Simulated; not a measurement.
# Se3Nd, PBE: a self-consistent calculation at fixed positions

Program: an electronic-structure code (development build), plane waves with its own PAW datasets. The cell is a known structure type with other elements put in, then strained and with its atoms displaced. It was generated, and needn't be a real material.

## Input

Lengths are in Å, energies in eV and positions fractional. Keys for the starting density, mixing and convergence are left out.

```yaml
crystal:
  lattice:
    - [5.122845, 0.037541, -0.033247]
    - [0.037541, 5.140797, -0.006252]
    - [-0.033247, -0.006252, 5.200931]
  atoms:
    - { symbol: Se, position: [0.998613, 0.492268, 0.498042] }
    - { symbol: Se, position: [0.498114, 0.005568, 0.499828] }
    - { symbol: Se, position: [0.483044, 0.491168, 0.998869] }
    - { symbol: Nd, position: [0.000198, 0.019165, 0.007535] }
kpoints:
  mp_grid: { grid: [4, 4, 4], shift: [0.5, 0.0, 0.0] }
magnetization:
  spin_polarized: false
scf:
  occupations: { method: fermi_dirac }
  lower_state_search: "off"
hamiltonian:
  pseudopotentials: { kind: paw }
  xc: pbe
basis:
  ecutwfc: 420
```

## Result

- Free energy: -23737.7303 eV per cell, -5934.4326 eV per atom (its zero depends on the PAW datasets)
- Energy extrapolated to zero smearing: -23737.3258 eV per cell
- Valence electrons: 62
- k-points at the start of the run: 32
- Spin: not polarised

Electrons near each atom are the smooth valence density's integral over a sphere (radii in Å: Se 1.40, Nd 1.40). The spheres may overlap, only waves up to 11 Å⁻¹ are summed, and the values aren't ionic charges.

| Atom | Electrons |
|---|---|
| Se 1 | 14.60 |
| Se 2 | 14.61 |
| Se 3 | 14.62 |
| Nd 4 | 11.26 |

Long-wave Fourier components of the smooth valence density, as its integral over the cell times exp(-iG·r), in electrons:

| h k l | d, Å | Re | Im |
|---|---|---|---|
| 0 0 1 | 5.201 | -3.67 | -0.58 |
| 0 1 0 | 5.140 | -3.73 | -3.17 |
| 1 0 0 | 5.122 | -3.62 | -1.54 |
| 1 0 -1 | 3.673 | -4.11 | -0.67 |
| 0 1 -1 | 3.660 | -4.19 | -0.32 |
| 1 1 0 | 3.655 | -4.36 | 0.53 |
| 0 1 1 | 3.652 | -4.30 | -0.99 |
| 1 0 1 | 3.626 | -4.14 | -1.88 |
| 1 -1 0 | 3.602 | -4.26 | 1.49 |
| 1 1 -1 | 3.006 | 38.9 | 1.41 |
| 1 1 1 | 2.975 | 38.5 | 1.23 |
| 1 -1 -1 | 2.971 | 38.6 | 1.48 |
| 1 -1 1 | 2.951 | 38.5 | 1.30 |
| 0 0 2 | 2.600 | 34.6 | -0.12 |

This state isn't known to be the ground state.
